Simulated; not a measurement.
# GeC3O3, PBE: a self-consistent calculation at fixed positions

Program: an electronic-structure code (development build), plane waves with its own PAW datasets. The system is an isolated atom, molecule or cluster in a periodic box.

## Input

Lengths are in Å, energies in eV and positions fractional. Keys for the starting density, mixing and convergence are left out.

```yaml
crystal:
  lattice:
    - [10.914245, 0.0, 0.0]
    - [0.0, 10.248718, 0.0]
    - [0.0, 0.0, 11.843909]
  atoms:
    - { symbol: Ge, position: [0.521363716, 0.484332623, 0.543633069] }
    - { symbol: C, position: [0.397296414, 0.585923751, 0.590842281] }
    - { symbol: O, position: [0.324531953, 0.654393729, 0.624349522] }
    - { symbol: C, position: [0.547901678, 0.482409636, 0.39457028] }
    - { symbol: O, position: [0.573129032, 0.465291527, 0.299058451] }
    - { symbol: C, position: [0.614411983, 0.400395064, 0.635389442] }
    - { symbol: O, position: [0.675468047, 0.345606271, 0.700941549] }
kpoints:
  mp_grid: { grid: [1, 1, 1], shift: [0.0, 0.0, 0.0] }
magnetization:
  spin_polarized: false
scf:
  occupations: { method: fermi_dirac }
  lower_state_search: "off"
hamiltonian:
  pseudopotentials: { kind: paw }
  xc: pbe
basis:
  ecutwfc: 420
```

## Result

- Free energy: -6739.9622 eV per cell, -962.8517 eV per atom (its zero depends on the PAW datasets)
- Energy extrapolated to zero smearing: -6739.8312 eV per cell
- Valence electrons: 44
- k-points at the start of the run: 1
- Spin: not polarised

Electrons near each atom are the smooth valence density's integral over a sphere (radii in Å: Ge 1.40, C 1.06, O 0.95). The spheres may overlap, only waves up to 11 Å⁻¹ are summed, and the values aren't ionic charges.

| Atom | Electrons |
|---|---|
| Ge 1 | 14.24 |
| C 2 | 5.07 |
| O 3 | 6.00 |
| C 4 | 4.84 |
| O 5 | 5.91 |
| C 6 | 4.99 |
| O 7 | 5.94 |

Long-wave Fourier components of the smooth valence density, as its integral over the cell times exp(-iG·r), in electrons:

| h k l | d, Å | Re | Im |
|---|---|---|---|
| 0 0 1 | 11.844 | -29.4 | 10.4 |
| 1 0 0 | 10.914 | -33.4 | 5.82 |
| 0 1 0 | 10.249 | -35.7 | -3.33 |
| 1 0 1 | 8.026 | 24.3 | -5.29 |
| 1 0 -1 | 8.026 | 22.9 | 3.38 |
| 0 1 1 | 7.750 | 25.4 | -5.33 |
| 0 1 -1 | 7.750 | 24.0 | 5.00 |
| 1 1 0 | 7.471 | 40.5 | -2.48 |
| 1 -1 0 | 7.471 | 16.9 | -8.25 |
| 1 1 1 | 6.319 | -28.4 | 10.7 |
| 1 1 -1 | 6.319 | -25.8 | -8.81 |
| 1 -1 1 | 6.319 | -15.8 | -3.53 |
| 1 -1 -1 | 6.319 | -13.1 | 8.52 |
| 0 0 2 | 5.922 | 3.32 | -15.2 |

This state isn't known to be the ground state.
